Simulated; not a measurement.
# CdIr3Co4Sc2Sn2, PBEsol: a self-consistent calculation at fixed positions

Program: an electronic-structure code (development build), plane waves with its own PAW datasets. The cell is a stack of two films. It was generated, and needn't be a real material.

## Input

Lengths are in Å, energies in eV and positions fractional. Keys for the starting density, mixing and convergence are left out.

```yaml
crystal:
  lattice:
    - [6.838308, 0.001354, 0.055775]
    - [0.000957, 4.710453, 0.076482]
    - [0.071766, 0.139173, 8.438818]
  atoms:
    - { symbol: Cd, position: [0.632098, 0.380146, 0.35354] }
    - { symbol: Ir, position: [0.116494, 0.366608, 0.355193] }
    - { symbol: Ir, position: [0.877113, 0.85483, 0.125676] }
    - { symbol: Ir, position: [0.375651, 0.874043, 0.112246] }
    - { symbol: Co, position: [0.298735, 0.256207, 0.627472] }
    - { symbol: Co, position: [0.779841, 0.730382, 0.846841] }
    - { symbol: Co, position: [0.774681, 0.238753, 0.630871] }
    - { symbol: Co, position: [0.282923, 0.742438, 0.845844] }
    - { symbol: Sc, position: [0.543717, 0.760508, 0.631106] }
    - { symbol: Sc, position: [0.022961, 0.261319, 0.840531] }
    - { symbol: Sn, position: [0.033877, 0.735706, 0.622469] }
    - { symbol: Sn, position: [0.53976, 0.257998, 0.851868] }
kpoints:
  mp_grid: { grid: [3, 4, 2], shift: [0.5, 0.5, 0.5] }
magnetization:
  spin_polarized: false
scf:
  occupations: { method: cold, width: 0.1808 }
  lower_state_search: "off"
hamiltonian:
  pseudopotentials: { kind: paw }
  xc: pbesol
basis:
  ecutwfc: 420
```

## Result

- Free energy: -80063.3635 eV per cell, -6671.9470 eV per atom (its zero depends on the PAW datasets)
- Energy extrapolated to zero smearing: -80063.3807 eV per cell
- Valence electrons: 189
- k-points at the start of the run: 12
- Spin: not polarised

Electrons near each atom are the smooth valence density's integral over a sphere (radii in Å: Cd 1.40, Ir 1.40, Co 1.39, Sc 1.40, Sn 1.40). The spheres may overlap, only waves up to 11 Å⁻¹ are summed, and the values aren't ionic charges.

| Atom | Electrons |
|---|---|
| Cd 1 | 18.57 |
| Ir 2 | 15.38 |
| Ir 3 | 15.42 |
| Ir 4 | 15.42 |
| Co 5 | 16.49 |
| Co 6 | 16.61 |
| Co 7 | 16.61 |
| Co 8 | 16.58 |
| Sc 9 | 9.67 |
| Sc 10 | 9.59 |
| Sn 11 | 12.32 |
| Sn 12 | 12.34 |

Long-wave Fourier components of the smooth valence density, as its integral over the cell times exp(-iG·r), in electrons:

| h k l | d, Å | Re | Im |
|---|---|---|---|
| 0 0 1 | 8.435 | -4.77 | 36.5 |
| 1 0 0 | 6.838 | -3.16 | 5.51 |
| 1 0 1 | 5.355 | -1.33 | -3.05 |
| 1 0 -1 | 5.269 | -3.94 | 0.09 |
| 0 1 0 | 4.709 | -7.15 | -1.31 |
| 0 0 2 | 4.217 | -23.9 | -0.63 |
| 0 1 1 | 4.170 | 18.7 | 41.4 |
| 0 1 -1 | 4.055 | 26.2 | 37.3 |
| 1 -1 0 | 3.878 | -3.43 | -10.3 |
| 1 1 0 | 3.878 | 2.64 | 4.31 |
| 1 0 2 | 3.616 | -4.26 | -7.44 |
| 1 1 1 | 3.573 | -6.97 | -4.24 |
| 1 0 -2 | 3.563 | 3.77 | 0.73 |
| 1 -1 -1 | 3.547 | 0.09 | 3.83 |

This state isn't known to be the ground state.
